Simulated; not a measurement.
# Gd2Cu2Ga6, PBE: a self-consistent calculation at fixed positions

Program: an electronic-structure code (development build), plane waves with its own PAW datasets. The cell is a slab in vacuum. It was generated, and needn't be a real material.

## Input

Lengths are in Å, energies in eV and positions fractional. Keys for the starting density, mixing and convergence are left out.

```yaml
crystal:
  lattice:
    - [4.163734, 0.0, 0.0]
    - [0.068225, -4.207042, 0.0]
    - [0.0, 0.0, 22.575812]
  atoms:
    - { symbol: Gd, position: [0.398751, 0.259525, 0.076906] }
    - { symbol: Gd, position: [0.813313, 0.722696, 0.337477] }
    - { symbol: Cu, position: [0.841626, 0.727558, 0.135741] }
    - { symbol: Cu, position: [0.311686, 0.214116, 0.390749] }
    - { symbol: Ga, position: [0.83892, 0.264643, 0.209723] }
    - { symbol: Ga, position: [0.387186, 0.658323, 0.464137] }
    - { symbol: Ga, position: [0.379086, 0.776815, 0.208189] }
    - { symbol: Ga, position: [0.859878, 0.097532, 0.455801] }
    - { symbol: Ga, position: [0.767437, 0.760432, 0.042575] }
    - { symbol: Ga, position: [0.28032, 0.156623, 0.266877] }
kpoints:
  mp_grid: { grid: [4, 4, 1], shift: [0.5, 0.5, 0.0] }
magnetization:
  spin_polarized: false
scf:
  occupations: { method: fermi_dirac }
  lower_state_search: "off"
hamiltonian:
  pseudopotentials: { kind: paw }
  xc: pbe
basis:
  ecutwfc: 420
```

## Result

- Free energy: -54598.0565 eV per cell, -5459.8056 eV per atom (its zero depends on the PAW datasets)
- Energy extrapolated to zero smearing: -54597.1310 eV per cell
- Valence electrons: 152
- k-points at the start of the run: 8
- Spin: not polarised

Electrons near each atom are the smooth valence density's integral over a sphere (radii in Å: Gd 1.40, Cu 1.40, Ga 1.40). The spheres may overlap, only waves up to 11 Å⁻¹ are summed, and the values aren't ionic charges.

| Atom | Electrons |
|---|---|
| Gd 1 | 15.87 |
| Gd 2 | 15.81 |
| Cu 3 | 18.76 |
| Cu 4 | 18.49 |
| Ga 5 | 12.11 |
| Ga 6 | 11.79 |
| Ga 7 | 12.25 |
| Ga 8 | 11.87 |
| Ga 9 | 12.23 |
| Ga 10 | 12.44 |

Long-wave Fourier components of the smooth valence density, as its integral over the cell times exp(-iG·r), in electrons:

| h k l | d, Å | Re | Im |
|---|---|---|---|
| 0 0 1 | 22.576 | -3.05 | -97.2 |
| 0 0 2 | 11.288 | 1.75 | -3.10 |
| 0 0 3 | 7.525 | -10.8 | -39.7 |
| 0 0 4 | 5.644 | -7.15 | 9.43 |
| 0 0 5 | 4.515 | 4.39 | -22.9 |
| 0 1 0 | 4.207 | 8.62 | 4.55 |
| 1 0 0 | 4.163 | -6.97 | 6.04 |
| 0 1 1 | 4.136 | -5.06 | 6.93 |
| 0 1 -1 | 4.136 | -7.54 | 19.3 |
| 1 0 1 | 4.094 | 2.94 | 19.4 |
| 1 0 -1 | 4.094 | -1.48 | 16.7 |
| 0 1 2 | 3.942 | 14.2 | 9.09 |
| 0 1 -2 | 3.942 | -18.2 | -4.83 |
| 1 0 2 | 3.906 | 10.9 | 2.00 |

This state isn't known to be the ground state.
